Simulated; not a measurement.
# Be2LuB2, a composed functional: a self-consistent calculation at fixed positions

Program: an electronic-structure code (development build), plane waves with its own PAW datasets. The cell is a known structure type with other elements put in, then strained and with its atoms displaced. It was generated, and needn't be a real material.

## Input

Lengths are in Å, energies in eV and positions fractional. Keys for the starting density, mixing and convergence are left out.

```yaml
crystal:
  lattice:
    - [0.00911, 3.414436, -0.004749]
    - [3.427343, 0.00911, -0.012864]
    - [1.7353, 1.718076, -4.544082]
  atoms:
    - { symbol: Be, position: [0.753641, 0.243521, 0.484361] }
    - { symbol: Be, position: [0.262699, 0.741382, 0.49126] }
    - { symbol: Lu, position: [0.999355, 0.007257, 0.004606] }
    - { symbol: B, position: [0.365864, 0.388634, 0.230159] }
    - { symbol: B, position: [0.640737, 0.618582, 0.735473] }
kpoints:
  mp_grid: { grid: [3, 3, 2], shift: [0, 0, 0] }
magnetization:
  spin_polarized: false
scf:
  occupations: { method: fermi_dirac }
hamiltonian:
  pseudopotentials: { kind: paw }
  xc: { exchange: pbesol, correlation: pbesol, exx: { coeff: 0.382 } }
basis:
  ecutwfc: 420
```

## Result

The hybrid ran on the mesh above. Its free energy and density were then corrected to a 6×6×4 mesh, by adding the change that a PBEsol run showed between the two meshes.

- Free energy: -15152.9690 eV per cell, -3030.5938 eV per atom (its zero depends on the PAW datasets)
- Valence electrons: 35
- k-points at the start of the run: 10
- Spin: not polarised

Electrons near each atom are the smooth valence density's integral over a sphere (radii in Å: Be 1.31, Lu 1.40, B 1.15). The spheres may overlap, only waves up to 11 Å⁻¹ are summed, and the values aren't ionic charges.

| Atom | Electrons |
|---|---|
| Be 1 | 2.43 |
| Be 2 | 2.43 |
| Lu 3 | 23.04 |
| B 4 | 2.78 |
| B 5 | 2.76 |

Long-wave Fourier components of the smooth valence density, as its integral over the cell times exp(-iG·r), in electrons:

| h k l | d, Å | Re | Im |
|---|---|---|---|
| 0 0 1 | 4.535 | 18.4 | -0.80 |
| 0 1 1 | 3.214 | 15.7 | -1.52 |
| 1 0 1 | 3.198 | 15.5 | -0.66 |
| 0 1 0 | 3.198 | 15.5 | -0.77 |
| 1 0 0 | 3.193 | 15.8 | 0.11 |
| 1 1 1 | 2.425 | 15.9 | -0.97 |
| 1 -1 0 | 2.413 | 15.8 | 0.81 |
| 0 1 2 | 2.276 | 15.3 | -1.23 |
| 0 0 2 | 2.268 | 13.0 | -1.09 |
| 1 0 2 | 2.267 | 15.0 | -0.56 |
| 1 0 -1 | 2.260 | 15.2 | 0.32 |
| 0 1 -1 | 2.259 | 15.1 | -0.38 |
| 1 1 2 | 2.145 | 13.7 | -1.26 |
| 1 -1 -1 | 2.133 | 13.4 | 1.00 |

This state isn't known to be the ground state.
